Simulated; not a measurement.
# O6TeMoBa2, PBE: a self-consistent calculation at fixed positions

Program: an electronic-structure code (development build), plane waves with its own PAW datasets. The cell is a known structure type with other elements put in, at an estimated volume. It was generated, and needn't be a real material.

## Input

Lengths are in Å, energies in eV and positions fractional. Keys for the starting density, mixing and convergence are left out.

```yaml
crystal:
  lattice:
    - [-0.001369, 6.063366, 0.0]
    - [6.060223, 0.0, 0.0]
    - [-3.027678, 3.021036, -4.359692]
  atoms:
    - { symbol: O, position: [0.2691, 0.7349, 0.4678] }
    - { symbol: O, position: [0.7309, 0.2651, 0.5322] }
    - { symbol: O, position: [0.2248, 0.6892, 0.0004] }
    - { symbol: O, position: [0.7752, 0.3108, 0.9996] }
    - { symbol: Te, position: [0.0, 0.0, 0.0] }
    - { symbol: Mo, position: [0.5, 0.5, 0.0] }
    - { symbol: O, position: [0.3123, 0.2481, 0.9902] }
    - { symbol: O, position: [0.6877, 0.7519, 0.0098] }
    - { symbol: Ba, position: [0.7504, 0.7413, 0.4832] }
    - { symbol: Ba, position: [0.2496, 0.2587, 0.5168] }
kpoints:
  mp_grid: { grid: [4, 4, 4], shift: [0.0, 0.0, 0.0] }
magnetization:
  spin_polarized: false
scf:
  occupations: { method: fermi_dirac }
  lower_state_search: "off"
hamiltonian:
  pseudopotentials: { kind: paw }
  xc: pbe
basis:
  ecutwfc: 420
```

## Result

- Free energy: -27243.9162 eV per cell, -2724.3916 eV per atom (its zero depends on the PAW datasets)
- Energy extrapolated to zero smearing: -27243.8092 eV per cell
- Valence electrons: 86
- k-points at the start of the run: 36
- Spin: not polarised

Electrons near each atom are the smooth valence density's integral over a sphere (radii in Å: O 0.95, Te 1.40, Mo 1.40, Ba 1.40). The spheres may overlap, only waves up to 11 Å⁻¹ are summed, and the values aren't ionic charges.

| Atom | Electrons |
|---|---|
| O 1 | 5.62 |
| O 2 | 5.62 |
| O 3 | 5.63 |
| O 4 | 5.63 |
| Te 5 | 13.82 |
| Mo 6 | 13.34 |
| O 7 | 5.66 |
| O 8 | 5.66 |
| Ba 9 | 7.34 |
| Ba 10 | 7.34 |

Long-wave Fourier components of the smooth valence density, as its integral over the cell times exp(-iG·r), in electrons:

| h k l | d, Å | Re | Im |
|---|---|---|---|
| 1 0 0 | 4.984 | -1.91 | 0.00 |
| 0 1 0 | 4.978 | -3.89 | 0.00 |
| 0 1 -1 | 4.975 | -4.68 | 0.00 |
| 1 0 1 | 4.972 | 0.40 | 0.00 |
| 0 0 1 | 4.360 | 21.4 | 0.00 |
| 1 -1 1 | 4.287 | 20.7 | 0.00 |
| 1 1 0 | 4.286 | 20.4 | 0.00 |
| 1 -1 0 | 3.060 | 14.7 | 0.00 |
| 1 1 -1 | 3.058 | 14.8 | 0.00 |
| 1 1 1 | 3.054 | 14.2 | 0.00 |
| 1 -1 2 | 3.053 | 14.9 | 0.00 |
| 2 0 1 | 3.032 | 17.5 | 0.00 |
| 0 2 -1 | 3.030 | 17.4 | 0.00 |
| 1 0 -1 | 2.623 | 1.50 | 0.00 |

This state isn't known to be the ground state.
